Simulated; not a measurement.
# F2S, a composed functional: a self-consistent calculation at fixed positions

Program: an electronic-structure code (development build), plane waves with its own PAW datasets. The cell is a known structure type with other elements put in, then strained and with its atoms displaced. It was generated, and needn't be a real material.

## Input

Lengths are in Å, energies in eV and positions fractional. Keys for the starting density, mixing and convergence are left out.

```yaml
crystal:
  lattice:
    - [0.054706, 2.770234, 2.86508]
    - [2.966906, 0.020726, 2.899059]
    - [3.06451, 2.901818, -0.076878]
  atoms:
    - { symbol: F, position: [0.269695, 0.274488, 0.233946] }
    - { symbol: F, position: [0.586274, 0.961667, 0.726298] }
    - { symbol: S, position: [0.971664, 0.043897, 0.028636] }
kpoints:
  mp_grid: { grid: [6, 5, 5], shift: [0.0, 0.0, 0.0] }
magnetization:
  spin_polarized: false
scf:
  occupations: { method: fermi_dirac }
  lower_state_search: "off"
hamiltonian:
  pseudopotentials: { kind: paw }
  xc: { exchange: { slater: 0.84, pbe: 0.16 }, correlation: pbe }
basis:
  ecutwfc: 420
```

## Result

- Free energy: -2431.5748 eV per cell, -810.5249 eV per atom (its zero depends on the PAW datasets)
- Energy extrapolated to zero smearing: -2431.5193 eV per cell
- Valence electrons: 20
- k-points at the start of the run: 76
- Spin: not polarised

Electrons near each atom are the smooth valence density's integral over a sphere (radii in Å: F 0.96, S 1.32). The spheres may overlap, only waves up to 11 Å⁻¹ are summed, and the values aren't ionic charges.

| Atom | Electrons |
|---|---|
| F 1 | 6.45 |
| F 2 | 6.48 |
| S 3 | 4.50 |

Long-wave Fourier components of the smooth valence density, as its integral over the cell times exp(-iG·r), in electrons:

| h k l | d, Å | Re | Im |
|---|---|---|---|
| 0 0 1 | 3.478 | 2.54 | -0.52 |
| 1 1 1 | 3.356 | 2.78 | -0.76 |
| 0 1 0 | 3.327 | 7.13 | -4.97 |
| 1 0 0 | 3.271 | -2.83 | -2.18 |
| 0 1 1 | 2.985 | -5.31 | 4.21 |
| 1 1 0 | 2.919 | -7.94 | 2.79 |
| 1 0 1 | 2.821 | -5.14 | -4.65 |
| 1 1 2 | 2.106 | 8.97 | -0.72 |
| 1 0 -1 | 2.101 | 7.57 | 2.65 |
| 1 2 1 | 2.074 | 4.89 | -5.74 |
| 0 1 -1 | 2.068 | 5.00 | -5.07 |
| 1 -1 0 | 1.999 | 1.83 | 3.19 |
| 2 1 1 | 1.991 | 7.04 | 1.77 |
| 0 1 2 | 1.827 | -2.76 | 1.37 |

This state isn't known to be the ground state.
